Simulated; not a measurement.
# FeF6, r2SCAN50: a self-consistent calculation at fixed positions

Program: an electronic-structure code (development build), plane waves with its own PAW datasets. The system is an isolated atom, molecule or cluster in a periodic box.

## Input

Lengths are in Å, energies in eV and positions fractional. Keys for the starting density, mixing and convergence are left out.

```yaml
crystal:
  lattice:
    - [12.195004, 0.0, 0.0]
    - [0.0, 12.195004, 0.0]
    - [0.0, 0.0, 12.195004]
  atoms:
    - { symbol: Fe, position: [0.5, 0.5, 0.5], spin: 4 }
    - { symbol: F, position: [0.357522728, 0.5, 0.415563923] }
    - { symbol: F, position: [0.436570602, 0.386655925, 0.607448715] }
    - { symbol: F, position: [0.563429398, 0.386655925, 0.392551285] }
    - { symbol: F, position: [0.563429398, 0.613344075, 0.392551285] }
    - { symbol: F, position: [0.436570602, 0.613344075, 0.607448715] }
    - { symbol: F, position: [0.642477272, 0.5, 0.584436077] }
kpoints:
  mp_grid: { grid: [1, 1, 1], shift: [0, 0, 0] }
magnetization:
  spin_polarized: true
scf:
  occupations: { method: methfessel_paxton, width: 0.051 }
hamiltonian:
  pseudopotentials: { kind: paw }
  xc: r2scan50
basis:
  ecutwfc: 500
```

## Result

- Free energy: -9323.9003 eV per cell, -1331.9858 eV per atom (its zero depends on the PAW datasets)
- Energy extrapolated to zero smearing: -9323.9003 eV per cell
- Valence electrons: 58
- k-points at the start of the run: 1
- Spin: collinear
- Total spin moment of the cell: about 8.0 μB

Electrons near each atom are the smooth valence density's integral over a sphere (radii in Å: Fe 1.40, F 0.96). The spheres may overlap, only waves up to 11 Å⁻¹ are summed, and the values aren't ionic charges. The spin moments are the program's own, from other spheres that don't overlap.

| Atom | Electrons | Spin moment, μB |
|---|---|---|
| Fe 1 | 15.03 | 4.27 |
| F 2 | 6.68 | 0.22 |
| F 3 | 6.32 | 0.91 |
| F 4 | 6.54 | 0.53 |
| F 5 | 6.45 | 0.69 |
| F 6 | 6.33 | 0.90 |
| F 7 | 6.68 | 0.22 |

Long-wave Fourier components of the smooth valence density, as its integral over the cell times exp(-iG·r), in electrons:

| h k l | d, Å | Re | Im |
|---|---|---|---|
| 0 0 1 | 12.195 | -48.8 | -0.35 |
| 0 1 0 | 12.195 | -50.2 | -0.09 |
| 1 0 0 | 12.195 | -49.2 | 0.21 |
| 0 1 1 | 8.623 | 42.7 | 0.32 |
| 0 1 -1 | 8.623 | 42.8 | -0.19 |
| 1 0 1 | 8.623 | 42.5 | 0.14 |
| 1 0 -1 | 8.623 | 40.7 | -0.47 |
| 1 1 0 | 8.623 | 42.3 | -0.08 |
| 1 -1 0 | 8.623 | 42.2 | -0.23 |
| 1 1 1 | 7.041 | -35.5 | -0.18 |
| 1 1 -1 | 7.041 | -36.9 | 0.30 |
| 1 -1 1 | 7.041 | -35.5 | -0.02 |
| 1 -1 -1 | 7.041 | -36.7 | 0.38 |
| 0 0 2 | 6.098 | 26.2 | 0.48 |

This state isn't known to be the ground state.
